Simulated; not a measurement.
# K2NaF6Mo, PBE: a self-consistent calculation at fixed positions

Program: an electronic-structure code (development build), plane waves with its own PAW datasets. The cell is strained, with displaced atoms. It was generated, and needn't be a real material.

## Input

Lengths are in Å, energies in eV and positions fractional. Keys for the starting density, mixing and convergence are left out.

```yaml
crystal:
  lattice:
    - [0.023332, 4.349604, 4.209928]
    - [4.213625, -0.000338, 4.233599]
    - [4.126389, 4.286039, 0.086898]
  atoms:
    - { symbol: K, position: [0.173857, 0.250584, 0.281112] }
    - { symbol: K, position: [0.734172, 0.72888, 0.778303] }
    - { symbol: Na, position: [0.422007, 0.508834, 0.541984] }
    - { symbol: F, position: [0.794171, 0.192883, 0.250275] }
    - { symbol: F, position: [0.212806, 0.805159, 0.200613] }
    - { symbol: F, position: [0.235231, 0.817814, 0.716324] }
    - { symbol: F, position: [0.778145, 0.174509, 0.803193] }
    - { symbol: F, position: [0.256477, 0.218165, 0.75205] }
    - { symbol: F, position: [0.766786, 0.781735, 0.219989] }
    - { symbol: Mo, position: [0.040911, 0.963101, 0.987555] }
kpoints:
  mp_grid: { grid: [4, 4, 4], shift: [0.0, 0.0, 0.5] }
magnetization:
  spin_polarized: false
scf:
  occupations: { method: fermi_dirac, width: 0.0529 }
  lower_state_search: "off"
hamiltonian:
  pseudopotentials: { kind: paw }
  xc: pbe
basis:
  ecutwfc: 420
```

## Result

- Free energy: -14372.3193 eV per cell, -1437.2319 eV per atom (its zero depends on the PAW datasets)
- Energy extrapolated to zero smearing: -14372.2479 eV per cell
- Valence electrons: 83
- k-points at the start of the run: 32
- Spin: not polarised

Electrons near each atom are the smooth valence density's integral over a sphere (radii in Å: K 1.40, Na 1.40, F 0.96, Mo 1.40). The spheres may overlap, only waves up to 11 Å⁻¹ are summed, and the values aren't ionic charges.

| Atom | Electrons |
|---|---|
| K 1 | 7.86 |
| K 2 | 7.82 |
| Na 3 | 8.61 |
| F 4 | 6.73 |
| F 5 | 6.95 |
| F 6 | 6.88 |
| F 7 | 6.76 |
| F 8 | 6.79 |
| F 9 | 6.77 |
| Mo 10 | 14.65 |

Long-wave Fourier components of the smooth valence density, as the integral over the cell of the density times exp(-iG·r), in electrons:

| h k l | d, Å | Re | Im |
|---|---|---|---|
| 0 1 0 | 4.913 | 14.5 | 2.80 |
| 1 1 1 | 4.912 | 6.12 | -0.81 |
| 1 0 0 | 4.872 | 11.5 | -5.64 |
| 0 0 1 | 4.777 | 7.10 | 2.74 |
| 1 0 1 | 4.317 | 18.5 | -1.30 |
| 1 1 0 | 4.177 | 16.9 | -1.00 |
| 0 1 1 | 4.157 | 16.7 | 3.18 |
| 2 1 1 | 3.025 | 11.3 | 5.06 |
| 1 -1 0 | 3.018 | 14.6 | 2.12 |
| 1 2 1 | 2.986 | 13.9 | 7.10 |
| 0 1 -1 | 2.979 | 14.6 | 4.02 |
| 1 1 2 | 2.972 | 14.4 | -0.24 |
| 1 0 -1 | 2.908 | 10.0 | 10.7 |
| 2 0 1 | 2.602 | -4.13 | -8.88 |

This state isn't known to be the ground state.
